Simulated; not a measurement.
# P2Rh4, a composed functional: a self-consistent calculation at fixed positions

Program: an electronic-structure code (development build), plane waves with its own PAW datasets. The cell is strained, with displaced atoms. It was generated, and needn't be a real material.

## Input

Lengths are in Å, energies in eV and positions fractional. Keys for the starting density, mixing and convergence are left out.

```yaml
crystal:
  lattice:
    - [-2.660928, 5.472307, 2.643006]
    - [2.699204, -0.025904, 2.733091]
    - [2.661085, 2.730125, 0.012214]
  atoms:
    - { symbol: P, position: [0.982284, 0.955007, 0.993338] }
    - { symbol: P, position: [0.482913, 0.532523, 0.984664] }
    - { symbol: Rh, position: [0.126712, 0.39255, 0.238374] }
    - { symbol: Rh, position: [0.656942, 0.912263, 0.19432] }
    - { symbol: Rh, position: [0.380613, 0.159213, 0.733474] }
    - { symbol: Rh, position: [0.860135, 0.581812, 0.814846] }
kpoints:
  mp_grid: { grid: [3, 6, 6], shift: [0.0, 0.0, 0.0] }
magnetization:
  spin_polarized: false
scf:
  occupations: { method: tetrahedron }
  lower_state_search: "off"
hamiltonian:
  pseudopotentials: { kind: paw }
  xc:
    exchange: { pbe: { weight: 1.0, kappa: 0.976, mu: 0.1102 } }
    correlation: pbe
basis:
  ecutwfc: 420
```

## Result

- Free energy: -26755.8986 eV per cell, -4459.3164 eV per atom (its zero depends on the PAW datasets)
- Valence electrons: 78
- k-points at the start of the run: 56
- Spin: not polarised

Electrons near each atom are the smooth valence density's integral over a sphere (radii in Å: P 1.39, Rh 1.40). The spheres may overlap, only waves up to 11 Å⁻¹ are summed, and the values aren't ionic charges.

| Atom | Electrons |
|---|---|
| P 1 | 6.30 |
| P 2 | 5.75 |
| Rh 3 | 16.81 |
| Rh 4 | 17.05 |
| Rh 5 | 16.73 |
| Rh 6 | 17.03 |

Long-wave Fourier components of the smooth valence density, as the integral over the cell of the density times exp(-iG·r), in electrons:

| h k l | d, Å | Re | Im |
|---|---|---|---|
| 1 0 0 | 6.190 | 0.83 | 3.15 |
| 0 1 0 | 3.293 | -3.03 | -4.14 |
| 1 0 1 | 3.290 | 2.72 | 3.24 |
| 0 1 1 | 3.241 | 0.92 | 2.40 |
| 1 -1 0 | 3.165 | 2.28 | 0.55 |
| 1 1 1 | 3.125 | 2.93 | 0.88 |
| 0 0 1 | 3.105 | 11.5 | -0.02 |
| 2 0 0 | 3.095 | -2.27 | 1.49 |
| 2 0 1 | 2.739 | -36.4 | 2.76 |
| 1 1 0 | 2.704 | -34.4 | 4.72 |
| 1 -1 -1 | 2.670 | -35.1 | -0.16 |
| 2 -1 0 | 2.503 | -2.89 | -0.23 |
| 2 1 1 | 2.487 | 0.23 | 3.45 |
| 1 0 -1 | 2.445 | 1.32 | 8.23 |

This state isn't known to be the ground state.
